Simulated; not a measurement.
# Ge4Se8, PBE: a self-consistent calculation at fixed positions

Program: an electronic-structure code (development build), plane waves with its own PAW datasets. The cell is a slab in vacuum. It was generated, and needn't be a real material.

## Input

Lengths are in Å, energies in eV and positions fractional. Keys for the starting density, mixing and convergence are left out.

```yaml
crystal:
  lattice:
    - [6.394456, 0.0, 0.0]
    - [2.437877, -5.065122, 0.0]
    - [0.0, 0.0, 25.6506572]
  atoms:
    - { symbol: Ge, position: [0.347264, 0.322504, 0.45256384] }
    - { symbol: Ge, position: [0.831335, 0.07118, 0.64286512] }
    - { symbol: Se, position: [0.675295, 0.919393, 0.47647265] }
    - { symbol: Se, position: [0.143486, 0.679435, 0.66862448] }
    - { symbol: Se, position: [0.04896, 0.204729, 0.42948339] }
    - { symbol: Se, position: [0.511214, 0.968583, 0.62007211] }
    - { symbol: Se, position: [0.423919, 0.528113, 0.37549288] }
    - { symbol: Se, position: [0.906929, 0.284527, 0.56701764] }
    - { symbol: Se, position: [0.800707, 0.861739, 0.33137553] }
    - { symbol: Se, position: [0.269375, 0.628986, 0.52156166] }
    - { symbol: Ge, position: [0.739745, 0.62686, 0.40412828] }
    - { symbol: Ge, position: [0.202104, 0.401428, 0.59671582] }
kpoints:
  mp_grid: { grid: [3, 4, 1], shift: [0.5, 0.0, 0.0] }
magnetization:
  spin_polarized: false
scf:
  occupations: { method: fermi_dirac, width: 0.0111 }
  lower_state_search: "off"
hamiltonian:
  pseudopotentials: { kind: paw }
  xc: pbe
efield:
  axis: 3
  dipole_correction: true
basis:
  ecutwfc: 420
```

## Result

- Free energy: -60933.2707 eV per cell, -5077.7726 eV per atom (its zero depends on the PAW datasets)
- Energy extrapolated to zero smearing: -60933.2666 eV per cell
- Valence electrons: 184
- k-points at the start of the run: 7
- Spin: not polarised

Electrons near each atom are the smooth valence density's integral over a sphere (radii in Å: Ge 1.40, Se 1.40). The spheres may overlap, only waves up to 11 Å⁻¹ are summed, and the values aren't ionic charges.

| Atom | Electrons |
|---|---|
| Ge 1 | 13.09 |
| Ge 2 | 12.90 |
| Se 3 | 14.99 |
| Se 4 | 15.04 |
| Se 5 | 14.97 |
| Se 6 | 14.93 |
| Se 7 | 14.90 |
| Se 8 | 14.95 |
| Se 9 | 14.76 |
| Se 10 | 14.98 |
| Ge 11 | 13.02 |
| Ge 12 | 13.05 |

Long-wave Fourier components of the smooth valence density, as its integral over the cell times exp(-iG·r), in electrons:

| h k l | d, Å | Re | Im |
|---|---|---|---|
| 0 0 1 | 25.651 | -144 | 5.99 |
| 0 0 2 | 12.825 | 52.8 | -4.84 |
| 0 0 3 | 8.550 | 24.7 | -4.47 |
| 0 0 4 | 6.413 | -47.7 | 16.0 |
| 1 0 0 | 5.762 | 5.51 | 0.19 |
| 1 0 1 | 5.622 | 15.6 | 15.2 |
| 1 0 -1 | 5.622 | -18.6 | -8.62 |
| 1 0 2 | 5.256 | -23.0 | -25.8 |
| 1 0 -2 | 5.256 | 12.4 | 5.20 |
| 0 0 5 | 5.130 | 25.4 | -22.1 |
| 0 1 0 | 5.065 | -6.00 | 3.92 |
| 1 1 0 | 5.039 | -10.8 | 31.2 |
| 0 1 1 | 4.969 | 15.2 | 13.7 |
| 0 1 -1 | 4.969 | 0.73 | -4.14 |

This state isn't known to be the ground state.
